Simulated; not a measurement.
# V2H4Cl2Rh2Ru2, PBE: a self-consistent calculation at fixed positions

Program: an electronic-structure code (development build), plane waves with its own PAW datasets. The cell is a stack of two films. It was generated, and needn't be a real material.

## Input

Lengths are in Å, energies in eV and positions fractional. Keys for the starting density, mixing and convergence are left out.

```yaml
crystal:
  lattice:
    - [3.725965, 0.004949, 0.003746]
    - [-1.867268, -3.222684, 0.005231]
    - [0.013887, -0.03041, 13.830939]
  atoms:
    - { symbol: V, position: [0.878721, 0.619145, 0.062777] }
    - { symbol: V, position: [0.553412, 0.949056, 0.186323] }
    - { symbol: H, position: [0.54819, 0.944775, 0.094097] }
    - { symbol: H, position: [0.22034, 0.28128, 0.214422] }
    - { symbol: H, position: [0.222648, 0.281501, 0.030568] }
    - { symbol: H, position: [0.89362, 0.616579, 0.152311] }
    - { symbol: Cl, position: [0.113985, 0.282688, 0.357577] }
    - { symbol: Cl, position: [0.453786, 0.956928, 0.715505] }
    - { symbol: Rh, position: [0.4507, 0.952361, 0.449776] }
    - { symbol: Rh, position: [0.785351, 0.624793, 0.806435] }
    - { symbol: Ru, position: [0.789529, 0.617585, 0.538091] }
    - { symbol: Ru, position: [0.117491, 0.285834, 0.895918] }
kpoints:
  mp_grid: { grid: [6, 6, 2], shift: [0.0, 0.0, 0.0] }
magnetization:
  spin_polarized: false
scf:
  occupations: { method: fermi_dirac, width: 0.0166 }
  lower_state_search: "off"
hamiltonian:
  pseudopotentials: { kind: paw }
  xc: pbe
basis:
  ecutwfc: 420
```

## Result

- Free energy: -32599.9852 eV per cell, -2716.6654 eV per atom (its zero depends on the PAW datasets)
- Energy extrapolated to zero smearing: -32599.9745 eV per cell
- Valence electrons: 110
- k-points at the start of the run: 40
- Spin: not polarised

Electrons near each atom are the smooth valence density's integral over a sphere (radii in Å: V 1.40, H 0.66, Cl 1.28, Rh 1.40, Ru 1.40). The spheres may overlap, only waves up to 11 Å⁻¹ are summed, and the values aren't ionic charges.

| Atom | Electrons |
|---|---|
| V 1 | 12.41 |
| V 2 | 12.38 |
| H 3 | 0.95 |
| H 4 | 0.59 |
| H 5 | 0.62 |
| H 6 | 1.00 |
| Cl 7 | 6.29 |
| Cl 8 | 6.25 |
| Rh 9 | 16.36 |
| Rh 10 | 16.36 |
| Ru 11 | 14.95 |
| Ru 12 | 15.05 |

Long-wave Fourier components of the smooth valence density, as its integral over the cell times exp(-iG·r), in electrons:

| h k l | d, Å | Re | Im |
|---|---|---|---|
| 0 0 1 | 13.831 | 0.74 | 5.90 |
| 0 0 2 | 6.915 | 10.7 | 10.6 |
| 0 0 3 | 4.610 | -33.6 | -11.0 |
| 0 0 4 | 3.458 | 0.47 | -2.30 |
| 1 -1 0 | 3.229 | -4.25 | -9.78 |
| 1 0 0 | 3.221 | -0.79 | 15.3 |
| 0 1 0 | 3.220 | -2.41 | 13.6 |
| 1 -1 -1 | 3.145 | -0.89 | -9.39 |
| 1 -1 1 | 3.144 | 18.2 | 19.0 |
| 1 0 1 | 3.140 | 10.2 | 9.98 |
| 0 1 1 | 3.139 | -11.5 | -21.1 |
| 1 0 -1 | 3.135 | 21.5 | -9.70 |
| 0 1 -1 | 3.133 | -8.91 | 7.96 |
| 1 -1 -2 | 2.926 | 10.1 | -16.2 |

This state isn't known to be the ground state.
